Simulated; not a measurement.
# Ir2O4, PBE: a self-consistent calculation at fixed positions

Program: an electronic-structure code (development build), plane waves with its own PAW datasets. The cell is a known structure type with other elements put in, at an estimated volume. It was generated, and needn't be a real material.

## Input

Lengths are in Å, energies in eV and positions fractional. Keys for the starting density, mixing and convergence are left out.

```yaml
crystal:
  lattice:
    - [4.68518317, 0.0, 0.0]
    - [0.0, 4.68518317, 0.0]
    - [0.0, 0.0, 3.07981301]
  atoms:
    - { symbol: Ir, position: [0.0, 0.0, 0.0], spin: 5.0 }
    - { symbol: Ir, position: [0.5, 0.5, 0.5], spin: 5.0 }
    - { symbol: O, position: [0.304, 0.304, 0.0] }
    - { symbol: O, position: [0.696, 0.696, 0.0] }
    - { symbol: O, position: [0.804, 0.196, 0.5] }
    - { symbol: O, position: [0.196, 0.804, 0.5] }
kpoints:
  mp_grid: { grid: [4, 4, 6], shift: [0.0, 0.0, 0.0] }
magnetization:
  spin_polarized: true
scf:
  occupations: { method: fermi_dirac }
hamiltonian:
  pseudopotentials: { kind: paw }
  xc: pbe
basis:
  ecutwfc: 420
```

## Result

- Free energy: -26135.0981 eV per cell, -4355.8497 eV per atom (its zero depends on the PAW datasets)
- Energy extrapolated to zero smearing: -26135.0407 eV per cell
- Valence electrons: 58
- k-points at the start of the run: 24
- Spin: collinear, with every site's spin moment under 0.01 μB

Electrons near each atom are the smooth valence density's integral over a sphere (radii in Å: Ir 1.40, O 0.95). The spheres may overlap, only waves up to 11 Å⁻¹ are summed, and the values aren't ionic charges.

| Atom | Electrons |
|---|---|
| Ir 1 | 16.36 |
| Ir 2 | 16.36 |
| O 3 | 5.72 |
| O 4 | 5.72 |
| O 5 | 5.72 |
| O 6 | 5.72 |

Long-wave Fourier components of the smooth valence density, as its integral over the cell times exp(-iG·r), in electrons:

| h k l | d, Å | Re | Im |
|---|---|---|---|
| 1 1 0 | 3.313 | 23.3 | 0.00 |
| 1 -1 0 | 3.313 | 23.3 | 0.00 |
| 0 1 1 | 2.574 | 11.4 | 0.00 |
| 0 1 -1 | 2.574 | 11.4 | 0.00 |
| 1 0 1 | 2.574 | 11.4 | 0.00 |
| 1 0 -1 | 2.574 | 11.4 | 0.00 |
| 0 2 0 | 2.343 | 3.64 | 0.00 |
| 2 0 0 | 2.343 | 3.64 | 0.00 |
| 1 1 1 | 2.256 | -12.2 | 0.00 |
| 1 1 -1 | 2.256 | -12.2 | 0.00 |
| 1 -1 1 | 2.256 | 12.2 | 0.00 |
| 1 -1 -1 | 2.256 | 12.2 | 0.00 |
| 1 2 0 | 2.095 | 7.56 | 0.00 |
| 1 -2 0 | 2.095 | -7.56 | 0.00 |

This state isn't known to be the ground state.
